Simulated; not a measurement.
# Sb2Ca2N2, PBE: a self-consistent calculation at fixed positions

Program: an electronic-structure code (development build), plane waves with its own PAW datasets. The cell is a known structure type with other elements put in, at an estimated volume. It was generated, and needn't be a real material.

## Input

Lengths are in Å, energies in eV and positions fractional. Keys for the starting density, mixing and convergence are left out.

```yaml
crystal:
  lattice:
    - [3.777812, 0.0, 0.0]
    - [0.0, 3.777812, 0.0]
    - [0.0, 0.0, 7.997957]
  atoms:
    - { symbol: Sb, position: [0.0, 0.5, 0.0839] }
    - { symbol: Sb, position: [0.5, 0.0, 0.9161] }
    - { symbol: Ca, position: [0.0, 0.5, 0.6503] }
    - { symbol: Ca, position: [0.5, 0.0, 0.3497] }
    - { symbol: "N", position: [0.0, 0.5, 0.33] }
    - { symbol: "N", position: [0.5, 0.0, 0.67] }
kpoints:
  mp_grid: { grid: [5, 5, 3], shift: [0.0, 0.0, 0.5] }
magnetization:
  spin_polarized: false
scf:
  occupations: { method: cold, width: 0.2018 }
  lower_state_search: "off"
hamiltonian:
  pseudopotentials: { kind: paw }
  xc: pbe
basis:
  ecutwfc: 420
```

## Result

- Free energy: -17372.3319 eV per cell, -2895.3887 eV per atom (its zero depends on the PAW datasets)
- Energy extrapolated to zero smearing: -17372.3278 eV per cell
- Valence electrons: 60
- k-points at the start of the run: 12
- Spin: not polarised

Electrons near each atom are the smooth valence density's integral over a sphere (radii in Å: Sb 1.40, Ca 1.40, N 1.02). The spheres may overlap, only waves up to 11 Å⁻¹ are summed, and the values aren't ionic charges.

| Atom | Electrons |
|---|---|
| Sb 1 | 13.39 |
| Sb 2 | 13.39 |
| Ca 3 | 8.45 |
| Ca 4 | 8.45 |
| N 5 | 4.80 |
| N 6 | 4.80 |

Long-wave Fourier components of the smooth valence density, as its integral over the cell times exp(-iG·r), in electrons:

| h k l | d, Å | Re | Im |
|---|---|---|---|
| 0 0 1 | 7.998 | 8.51 | 0.00 |
| 0 0 2 | 3.999 | 2.09 | 0.00 |
| 0 1 1 | 3.416 | 0.00 | 6.47 |
| 0 1 -1 | 3.416 | 0.00 | -6.47 |
| 1 0 1 | 3.416 | 0.00 | -6.47 |
| 1 0 -1 | 3.416 | 0.00 | 6.47 |
| 0 1 2 | 2.746 | 0.00 | 18.6 |
| 0 1 -2 | 2.746 | 0.00 | -18.6 |
| 1 0 2 | 2.746 | 0.00 | -18.6 |
| 1 0 -2 | 2.746 | 0.00 | 18.6 |
| 1 1 0 | 2.671 | -32.3 | 0.00 |
| 1 -1 0 | 2.671 | -32.3 | 0.00 |
| 0 0 3 | 2.666 | 16.2 | 0.00 |
| 1 1 1 | 2.534 | -4.64 | 0.00 |

This state isn't known to be the ground state.
